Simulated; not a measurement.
# S8Er4Cu4, a composed functional: a self-consistent calculation at fixed positions

Program: an electronic-structure code (development build), plane waves with its own PAW datasets. The cell is a known structure type with other elements put in, at an estimated volume. It was generated, and needn't be a real material.

## Input

Lengths are in Å, energies in eV and positions fractional. Keys for the starting density, mixing and convergence are left out.

```yaml
crystal:
  lattice:
    - [6.496526, 0.0, 0.0]
    - [0.0, 7.228245, 0.0]
    - [-0.905302, 0.0, 6.809377]
  atoms:
    - { symbol: S, position: [0.58664, 0.27418, 0.00057] }
    - { symbol: S, position: [0.41336, 0.77418, 0.49943] }
    - { symbol: S, position: [0.41336, 0.72582, 0.99943] }
    - { symbol: S, position: [0.58664, 0.22582, 0.50057] }
    - { symbol: Er, position: [0.30828, 0.04995, 0.19935] }
    - { symbol: Er, position: [0.69172, 0.54995, 0.30065] }
    - { symbol: Er, position: [0.69172, 0.95005, 0.80065] }
    - { symbol: Er, position: [0.30828, 0.45005, 0.69935] }
    - { symbol: S, position: [0.09587, 0.38951, 0.27735] }
    - { symbol: S, position: [0.90413, 0.88951, 0.22265] }
    - { symbol: S, position: [0.90413, 0.61049, 0.72265] }
    - { symbol: S, position: [0.09587, 0.11049, 0.77735] }
    - { symbol: Cu, position: [0.072, 0.6621, 0.0522] }
    - { symbol: Cu, position: [0.928, 0.1621, 0.4478] }
    - { symbol: Cu, position: [0.928, 0.3379, 0.9478] }
    - { symbol: Cu, position: [0.072, 0.8379, 0.5522] }
kpoints:
  mp_grid: { grid: [3, 3, 3], shift: [0.0, 0.0, 0.5] }
magnetization:
  spin_polarized: false
scf:
  occupations: { method: fermi_dirac }
  lower_state_search: "off"
hamiltonian:
  pseudopotentials: { kind: paw }
  xc: { exchange: { rpbe: 0.42, rpw86: 0.58 }, correlation: lyp }
basis:
  ecutwfc: 420
```

## Result

- Free energy: -82380.9966 eV per cell, -5148.8123 eV per atom (its zero depends on the PAW datasets)
- Energy extrapolated to zero smearing: -82379.8360 eV per cell
- Valence electrons: 212
- k-points at the start of the run: 10
- Spin: not polarised

Electrons near each atom are the smooth valence density's integral over a sphere (radii in Å: S 1.32, Er 1.40, Cu 1.40). The spheres may overlap, only waves up to 11 Å⁻¹ are summed, and the values aren't ionic charges.

| Atom | Electrons |
|---|---|
| S 1 | 5.42 |
| S 2 | 5.42 |
| S 3 | 5.42 |
| S 4 | 5.42 |
| Er 5 | 19.89 |
| Er 6 | 19.89 |
| Er 7 | 19.89 |
| Er 8 | 19.89 |
| S 9 | 5.42 |
| S 10 | 5.42 |
| S 11 | 5.42 |
| S 12 | 5.42 |
| Cu 13 | 18.59 |
| Cu 14 | 18.59 |
| Cu 15 | 18.59 |
| Cu 16 | 18.59 |

Long-wave Fourier components of the smooth valence density, as the integral over the cell of the density times exp(-iG·r), in electrons:

| h k l | d, Å | Re | Im |
|---|---|---|---|
| 1 0 0 | 6.440 | 35.0 | 0.00 |
| 0 1 1 | 4.956 | -12.4 | 0.00 |
| 0 1 -1 | 4.956 | -12.4 | 0.00 |
| 1 1 0 | 4.808 | 7.08 | 0.00 |
| 1 -1 0 | 4.808 | -7.08 | 0.00 |
| 1 1 -1 | 4.124 | 13.5 | 0.00 |
| 1 -1 -1 | 4.124 | 13.5 | 0.00 |
| 1 1 1 | 3.757 | -76.3 | 0.00 |
| 1 -1 1 | 3.757 | -76.3 | 0.00 |
| 0 2 0 | 3.614 | 13.0 | 0.00 |
| 0 0 2 | 3.405 | -0.91 | 0.00 |
| 2 0 0 | 3.220 | 1.98 | 0.00 |
| 0 2 1 | 3.192 | -39.3 | 0.00 |
| 0 2 -1 | 3.192 | 39.3 | 0.00 |

This state isn't known to be the ground state. Spin polarisation was switched off, and a magnetic state may lie much lower.
